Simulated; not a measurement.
# RbCd4S3, PBE: a self-consistent calculation at fixed positions

Program: an electronic-structure code (development build), plane waves with its own PAW datasets. The cell is a known structure type with other elements put in, at an estimated volume. It was generated, and needn't be a real material.

## Input

Lengths are in Å, energies in eV and positions fractional. Keys for the starting density, mixing and convergence are left out.

```yaml
crystal:
  lattice:
    - [4.415155, 0.0, 0.0]
    - [-2.207577, 3.823639, 0.0]
    - [-2.207577, 1.274546, 12.150091]
  atoms:
    - { symbol: Rb, position: [0.5, 0.5, 0.5] }
    - { symbol: Cd, position: [0.08647, 0.91353, 0.25941] }
    - { symbol: Cd, position: [0.91353, 0.08647, 0.74059] }
    - { symbol: Cd, position: [0.30242, 0.69758, 0.90726] }
    - { symbol: Cd, position: [0.69758, 0.30242, 0.09274] }
    - { symbol: S, position: [0.231, 0.769, 0.693] }
    - { symbol: S, position: [0.769, 0.231, 0.307] }
    - { symbol: S, position: [0.0, 0.0, 0.0] }
kpoints:
  mp_grid: { grid: [5, 5, 2], shift: [0.5, 0.5, 0.5] }
magnetization:
  spin_polarized: false
scf:
  occupations: { method: fermi_dirac }
  lower_state_search: "off"
hamiltonian:
  pseudopotentials: { kind: paw }
  xc: pbe
basis:
  ecutwfc: 420
```

## Result

- Free energy: -38993.5092 eV per cell, -4874.1886 eV per atom (its zero depends on the PAW datasets)
- Energy extrapolated to zero smearing: -38993.4434 eV per cell
- Valence electrons: 107
- k-points at the start of the run: 15
- Spin: not polarised

Electrons near each atom are the smooth valence density's integral over a sphere (radii in Å: Rb 1.40, Cd 1.40, S 1.32). The spheres may overlap, only waves up to 11 Å⁻¹ are summed, and the values aren't ionic charges.

| Atom | Electrons |
|---|---|
| Rb 1 | 7.47 |
| Cd 2 | 18.71 |
| Cd 3 | 18.71 |
| Cd 4 | 18.68 |
| Cd 5 | 18.68 |
| S 6 | 5.32 |
| S 7 | 5.32 |
| S 8 | 5.21 |

Long-wave Fourier components of the smooth valence density, as its integral over the cell times exp(-iG·r), in electrons:

| h k l | d, Å | Re | Im |
|---|---|---|---|
| 0 0 1 | 12.150 | 23.4 | 0.00 |
| 0 0 2 | 6.075 | -16.8 | 0.00 |
| 0 0 3 | 4.050 | 5.16 | 0.00 |
| 0 1 0 | 3.803 | 15.5 | 0.00 |
| 1 0 0 | 3.803 | 15.5 | 0.00 |
| 1 -1 -1 | 3.803 | 15.5 | 0.00 |
| 0 1 1 | 3.742 | -8.08 | 0.00 |
| 1 0 -1 | 3.742 | -8.08 | 0.00 |
| 1 -1 0 | 3.742 | -8.08 | 0.00 |
| 0 1 -1 | 3.526 | 4.94 | 0.00 |
| 1 0 1 | 3.526 | 4.94 | 0.00 |
| 1 -1 -2 | 3.526 | 4.96 | 0.00 |
| 0 1 2 | 3.386 | -53.3 | 0.00 |
| 1 0 -2 | 3.386 | -53.3 | 0.00 |

This state isn't known to be the ground state.
